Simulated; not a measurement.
# Tl2Na2, RPBE: a self-consistent calculation at fixed positions

Program: an electronic-structure code (development build), plane waves with its own PAW datasets. The cell matches entry 1541020 of the Crystallography Open Database, at 0.998 times its volume per atom.

## Input

Lengths are in Å, energies in eV and positions fractional. Keys for the starting density, mixing and convergence are left out.

```yaml
crystal:
  lattice:
    - [0.0, 3.73281291, 3.73281291]
    - [3.73281291, 0.0, 3.73281291]
    - [3.73281291, 3.73281291, 0.0]
  atoms:
    - { symbol: Tl, position: [0.5, 0.5, 0.5] }
    - { symbol: Tl, position: [0.75, 0.75, 0.75] }
    - { symbol: Na, position: [0.0, 0.0, 0.0] }
    - { symbol: Na, position: [0.25, 0.25, 0.25] }
kpoints:
  mp_grid: { grid: [4, 4, 4], shift: [0.0, 0.0, 0.0] }
magnetization:
  spin_polarized: false
scf:
  occupations: { method: gaussian, width: 0.1285 }
hamiltonian:
  pseudopotentials: { kind: paw }
  xc: rpbe
basis:
  ecutwfc: 420
```

## Result

- Free energy: -25896.5087 eV per cell, -6474.1272 eV per atom (its zero depends on the PAW datasets)
- Energy extrapolated to zero smearing: -25896.5015 eV per cell
- Valence electrons: 44
- k-points at the start of the run: 8
- Spin: not polarised

Electrons near each atom are the smooth valence density's integral over a sphere (radii in Å: Tl 1.40, Na 1.40). The spheres may overlap, only waves up to 11 Å⁻¹ are summed, and the values aren't ionic charges.

| Atom | Electrons |
|---|---|
| Tl 1 | 11.31 |
| Tl 2 | 11.31 |
| Na 3 | 8.28 |
| Na 4 | 8.28 |

Long-wave Fourier components of the smooth valence density, as its integral over the cell times exp(-iG·r), in electrons:

| h k l | d, Å | Re | Im |
|---|---|---|---|
| 0 1 0 | 4.310 | -1.90 | 1.90 |
| 1 0 0 | 4.310 | -1.90 | 1.90 |
| 0 0 1 | 4.310 | -1.90 | 1.90 |
| 1 1 1 | 4.310 | -1.90 | -1.90 |
| 1 -1 0 | 2.639 | 24.3 | 0.00 |
| 0 1 -1 | 2.639 | 24.3 | 0.00 |
| 1 0 -1 | 2.639 | 24.3 | 0.00 |
| 1 1 2 | 2.639 | 24.3 | 0.00 |
| 1 2 1 | 2.639 | 24.3 | 0.00 |
| 2 1 1 | 2.639 | 24.3 | 0.00 |
| 0 2 1 | 2.251 | 1.13 | 1.13 |
| 1 1 -1 | 2.251 | 1.13 | -1.13 |
| 1 2 0 | 2.251 | 1.13 | 1.13 |
| 1 -1 1 | 2.251 | 1.13 | -1.13 |

This state isn't known to be the ground state.
